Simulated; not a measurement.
# Se4Pd2O10, a composed functional: a self-consistent calculation at fixed positions

Program: an electronic-structure code (development build), plane waves with its own PAW datasets. The cell is strained, with displaced atoms. It was generated, and needn't be a real material.

## Input

Lengths are in Å, energies in eV and positions fractional. Keys for the starting density, mixing and convergence are left out.

```yaml
crystal:
  lattice:
    - [0.032234, 5.518244, 0.028578]
    - [6.067194, -2.723701, -0.049986]
    - [2.247361, -0.022426, -6.731467]
  atoms:
    - { symbol: Se, position: [0.442835, 0.697506, 0.319734] }
    - { symbol: Se, position: [0.744478, 0.259286, 0.16544] }
    - { symbol: Se, position: [0.555892, 0.264908, 0.686335] }
    - { symbol: Se, position: [0.227123, 0.707198, 0.82075] }
    - { symbol: Pd, position: [0.997864, 0.985864, 0.504736] }
    - { symbol: Pd, position: [0.014964, 0.996017, 0.010477] }
    - { symbol: O, position: [0.640675, 0.723314, 0.48112] }
    - { symbol: O, position: [0.921194, 0.278257, 0.00284] }
    - { symbol: O, position: [0.382119, 0.261209, 0.508467] }
    - { symbol: O, position: [0.114998, 0.715346, 0.000357] }
    - { symbol: O, position: [0.427937, 0.989112, 0.238757] }
    - { symbol: O, position: [0.520607, 0.982349, 0.76148] }
    - { symbol: O, position: [0.628432, 0.764406, 0.122352] }
    - { symbol: O, position: [0.908997, 0.265172, 0.348287] }
    - { symbol: O, position: [0.365953, 0.283912, 0.866928] }
    - { symbol: O, position: [0.084199, 0.718612, 0.643149] }
kpoints:
  mp_grid: { grid: [4, 3, 3], shift: [0.5, 0.5, 0.5] }
magnetization:
  spin_polarized: false
scf:
  occupations: { method: fermi_dirac, width: 0.0583 }
  lower_state_search: "off"
hamiltonian:
  pseudopotentials: { kind: paw }
  xc:
    exchange: { pbe: { weight: 1.0, kappa: 1.145, mu: 0.1279 } }
    correlation: lda
basis:
  ecutwfc: 420
```

## Result

- Free energy: -41409.2595 eV per cell, -2588.0787 eV per atom (its zero depends on the PAW datasets)
- Energy extrapolated to zero smearing: -41409.2593 eV per cell
- Valence electrons: 160
- k-points at the start of the run: 18
- Spin: not polarised

Electrons near each atom are the smooth valence density's integral over a sphere (radii in Å: Se 1.40, Pd 1.40, O 0.95). The spheres may overlap, only waves up to 11 Å⁻¹ are summed, and the values aren't ionic charges.

| Atom | Electrons |
|---|---|
| Se 1 | 17.34 |
| Se 2 | 18.03 |
| Se 3 | 17.12 |
| Se 4 | 18.73 |
| Pd 5 | 17.29 |
| Pd 6 | 17.25 |
| O 7 | 5.92 |
| O 8 | 6.14 |
| O 9 | 5.90 |
| O 10 | 6.17 |
| O 11 | 5.70 |
| O 12 | 5.86 |
| O 13 | 5.93 |
| O 14 | 5.90 |
| O 15 | 5.71 |
| O 16 | 6.10 |

Long-wave Fourier components of the smooth valence density, as its integral over the cell times exp(-iG·r), in electrons:

| h k l | d, Å | Re | Im |
|---|---|---|---|
| 0 0 1 | 6.718 | 3.68 | -0.21 |
| 0 1 0 | 5.758 | 26.2 | 1.48 |
| 0 1 1 | 5.296 | 1.17 | -3.96 |
| 1 0 0 | 5.004 | -0.59 | -3.25 |
| 1 -1 0 | 4.948 | -8.28 | -1.16 |
| 1 -1 -1 | 4.300 | -45.6 | 5.15 |
| 1 0 1 | 4.290 | 36.2 | -1.03 |
| 0 1 -1 | 3.808 | 0.55 | -0.12 |
| 1 0 -1 | 3.784 | -6.57 | -2.44 |
| 1 -1 1 | 3.729 | 10.4 | -1.06 |
| 0 1 2 | 3.421 | 0.37 | -6.10 |
| 0 0 2 | 3.359 | 3.60 | -2.65 |
| 1 1 1 | 3.210 | -28.4 | -4.39 |
| 1 -2 -1 | 3.184 | 25.7 | 1.83 |

This state isn't known to be the ground state.
